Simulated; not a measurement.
# PtMg, a composed functional: a self-consistent calculation at fixed positions

Program: an electronic-structure code (development build), plane waves with its own PAW datasets. The cell is a known structure type with other elements put in, at an estimated volume, with no exact symmetry. It was generated, and needn't be a real material.

## Input

Lengths are in Å, energies in eV and positions fractional. Keys for the starting density, mixing and convergence are left out.

```yaml
crystal:
  lattice:
    - [3.19621857, 0.04797565, -0.01923461]
    - [0.04797565, 3.22976524, -0.11345234]
    - [-0.01923461, -0.11345234, 3.27024722]
  atoms:
    - { symbol: Pt, position: [0.513581, 0.530649, 0.490948] }
    - { symbol: Mg, position: [0.997898, 0.998117, 0.010926] }
kpoints:
  mp_grid: { grid: [4, 4, 4], shift: [0, 0, 0] }
magnetization:
  spin_polarized: false
scf:
  occupations: { method: fermi_dirac }
hamiltonian:
  pseudopotentials: { kind: paw }
  xc:
    exchange: pbe
    correlation: pbe
    exx: { coeff: 0.399, omega: 0.134 }
basis:
  ecutwfc: 420
```

## Result

The hybrid ran on the mesh above. Its free energy and density were then corrected to a 6×6×6 mesh, by adding the change that a PBE run showed between the two meshes.

- Free energy: -14452.5309 eV per cell, -7226.2654 eV per atom (its zero depends on the PAW datasets)
- Valence electrons: 28
- k-points at the start of the run: 36
- Spin: not polarised

Electrons near each atom are the smooth valence density's integral over a sphere (radii in Å: Pt 1.40, Mg 1.40). The spheres may overlap, only waves up to 11 Å⁻¹ are summed, and the values aren't ionic charges.

| Atom | Electrons |
|---|---|
| Pt 1 | 16.98 |
| Mg 2 | 9.15 |

Long-wave Fourier components of the smooth valence density, as its integral over the cell times exp(-iG·r), in electrons:

| h k l | d, Å | Re | Im |
|---|---|---|---|
| 0 0 1 | 3.264 | -4.40 | -1.19 |
| 0 1 0 | 3.223 | -4.08 | 2.34 |
| 1 0 0 | 3.195 | -4.22 | 1.09 |
| 0 1 -1 | 2.377 | 14.4 | -1.54 |
| 1 1 0 | 2.303 | 13.9 | -2.04 |
| 1 0 -1 | 2.295 | 14.1 | -0.62 |
| 1 0 1 | 2.272 | 14.0 | -0.56 |
| 1 -1 0 | 2.236 | 13.7 | 0.83 |
| 0 1 1 | 2.218 | 13.5 | -1.36 |
| 1 1 -1 | 1.935 | -0.05 | 2.51 |
| 1 -1 1 | 1.881 | -0.08 | -1.30 |
| 1 1 1 | 1.833 | 0.17 | 0.94 |
| 1 -1 -1 | 1.811 | 0.13 | 0.11 |
| 0 0 2 | 1.632 | 9.03 | -0.21 |

This state isn't known to be the ground state.
